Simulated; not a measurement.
# Pb2W2O8, r2SCAN: a self-consistent calculation at fixed positions

Program: an electronic-structure code (development build), plane waves with its own PAW datasets. The cell is a known structure type with other elements put in, then strained and with its atoms displaced. It was generated, and needn't be a real material.

## Input

Lengths are in Å, energies in eV and positions fractional. Keys for the starting density, mixing and convergence are left out.

```yaml
crystal:
  lattice:
    - [5.171055, -0.086945, -0.014674]
    - [-0.105219, 6.176471, -0.01634]
    - [-0.094327, -0.012891, 5.263612]
  atoms:
    - { symbol: Pb, position: [0.489589, 0.650743, 0.271049] }
    - { symbol: Pb, position: [0.511906, 0.32222, 0.724341] }
    - { symbol: W, position: [0.997684, 0.167705, 0.280278] }
    - { symbol: W, position: [0.008841, 0.816665, 0.755858] }
    - { symbol: O, position: [0.21242, 0.080052, 0.920462] }
    - { symbol: O, position: [0.740654, 0.097486, 0.567435] }
    - { symbol: O, position: [0.787362, 0.892432, 0.035983] }
    - { symbol: O, position: [0.238007, 0.867287, 0.437295] }
    - { symbol: O, position: [0.282993, 0.385123, 0.441441] }
    - { symbol: O, position: [0.712813, 0.400576, 0.086825] }
    - { symbol: O, position: [0.754852, 0.614748, 0.612521] }
    - { symbol: O, position: [0.262622, 0.624726, 0.915136] }
kpoints:
  mp_grid: { grid: [4, 3, 4], shift: [0.0, 0.5, 0.5] }
magnetization:
  spin_polarized: false
scf:
  occupations: { method: cold, width: 0.164 }
  lower_state_search: "off"
hamiltonian:
  pseudopotentials: { kind: paw }
  xc: r2scan
basis:
  ecutwfc: 500
```

## Result

- Free energy: -49178.2448 eV per cell, -4098.1871 eV per atom (its zero depends on the PAW datasets)
- Energy extrapolated to zero smearing: -49178.2447 eV per cell
- Valence electrons: 104
- k-points at the start of the run: 24
- Spin: not polarised

Electrons near each atom are the smooth valence density's integral over a sphere (radii in Å: Pb 1.40, W 1.40, O 0.95). The spheres may overlap, only waves up to 11 Å⁻¹ are summed, and the values aren't ionic charges.

| Atom | Electrons |
|---|---|
| Pb 1 | 12.19 |
| Pb 2 | 12.35 |
| W 3 | 11.90 |
| W 4 | 12.59 |
| O 5 | 5.63 |
| O 6 | 5.68 |
| O 7 | 5.66 |
| O 8 | 5.66 |
| O 9 | 5.79 |
| O 10 | 5.60 |
| O 11 | 5.74 |
| O 12 | 5.68 |

Long-wave Fourier components of the smooth valence density, as the integral over the cell of the density times exp(-iG·r), in electrons:

| h k l | d, Å | Re | Im |
|---|---|---|---|
| 0 1 0 | 6.174 | -0.77 | 1.95 |
| 0 0 1 | 5.263 | -4.47 | 3.18 |
| 1 0 0 | 5.168 | -0.27 | -0.33 |
| 1 -1 0 | 4.031 | 19.0 | -3.36 |
| 0 1 -1 | 4.016 | 3.82 | 1.92 |
| 0 1 1 | 3.994 | -1.18 | 4.91 |
| 1 1 0 | 3.898 | 24.0 | 2.54 |
| 1 0 -1 | 3.727 | 3.92 | 0.10 |
| 1 0 1 | 3.650 | 1.79 | 2.15 |
| 1 -1 -1 | 3.220 | -26.0 | -0.71 |
| 1 -1 1 | 3.181 | 26.5 | -3.66 |
| 1 1 -1 | 3.162 | 24.8 | 2.44 |
| 1 1 1 | 3.104 | -24.2 | -3.95 |
| 0 2 0 | 3.087 | -8.63 | -1.50 |

This state isn't known to be the ground state.
